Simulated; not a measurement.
# Co2Pr2Al, a composed functional: a self-consistent calculation at fixed positions

Program: an electronic-structure code (development build), plane waves with its own PAW datasets. The cell is disordered. It was generated, and needn't be a real material.

## Input

Lengths are in Å, energies in eV and positions fractional. Keys for the starting density, mixing and convergence are left out.

```yaml
crystal:
  lattice:
    - [4.275858, 1.021934, 0.352156]
    - [0.168162, 5.160069, -0.441362]
    - [-0.142166, 0.581372, 4.615585]
  atoms:
    - { symbol: Co, position: [0.278468, 0.100761, 0.039533] }
    - { symbol: Co, position: [0.787093, 0.488957, 0.073628] }
    - { symbol: Pr, position: [0.915812, 0.18238, 0.563405] }
    - { symbol: Pr, position: [0.282581, 0.605104, 0.737284] }
    - { symbol: Al, position: [0.813727, 0.93071, 0.084156] }
kpoints:
  mp_grid: { grid: [4, 4, 4], shift: [0.5, 0.5, 0.5] }
magnetization:
  spin_polarized: false
scf:
  occupations: { method: gaussian, width: 0.01 }
  lower_state_search: standard
hamiltonian:
  pseudopotentials: { kind: paw }
  xc: { exchange: r2scan, correlation: pbesol }
basis:
  ecutwfc: 500
```

## Result

- Free energy: -24727.2082 eV per cell, -4945.4416 eV per atom (its zero depends on the PAW datasets)
- Energy extrapolated to zero smearing: -24727.2078 eV per cell
- Valence electrons: 63
- k-points at the start of the run: 32
- Spin: not polarised

Electrons near each atom are the smooth valence density's integral over a sphere (radii in Å: Co 1.39, Pr 1.40, Al 1.40). The spheres may overlap, only waves up to 11 Å⁻¹ are summed, and the values aren't ionic charges.

| Atom | Electrons |
|---|---|
| Co 1 | 16.77 |
| Co 2 | 16.74 |
| Pr 3 | 10.72 |
| Pr 4 | 10.60 |
| Al 5 | 2.54 |

Long-wave Fourier components of the smooth valence density, as the integral over the cell of the density times exp(-iG·r), in electrons:

| h k l | d, Å | Re | Im |
|---|---|---|---|
| 0 1 0 | 5.009 | -4.78 | -12.1 |
| 0 0 1 | 4.639 | 20.5 | 1.12 |
| 1 0 0 | 4.253 | 6.83 | -2.77 |
| 1 1 0 | 3.744 | -0.97 | -21.8 |
| 0 1 1 | 3.437 | -6.85 | -4.20 |
| 0 1 -1 | 3.371 | 0.88 | -1.95 |
| 1 0 1 | 3.252 | 3.61 | -3.02 |
| 1 0 -1 | 3.030 | -10.7 | -2.75 |
| 1 1 1 | 3.030 | -25.2 | -7.25 |
| 1 -1 0 | 2.900 | -0.81 | -12.8 |
| 1 1 -1 | 2.809 | -5.06 | -24.6 |
| 0 2 0 | 2.504 | 13.0 | -16.2 |
| 1 -1 1 | 2.501 | -10.0 | -25.3 |
| 1 2 0 | 2.446 | -14.7 | 5.62 |

This state isn't known to be the ground state. Spin polarisation was switched off, and a magnetic state may lie much lower.
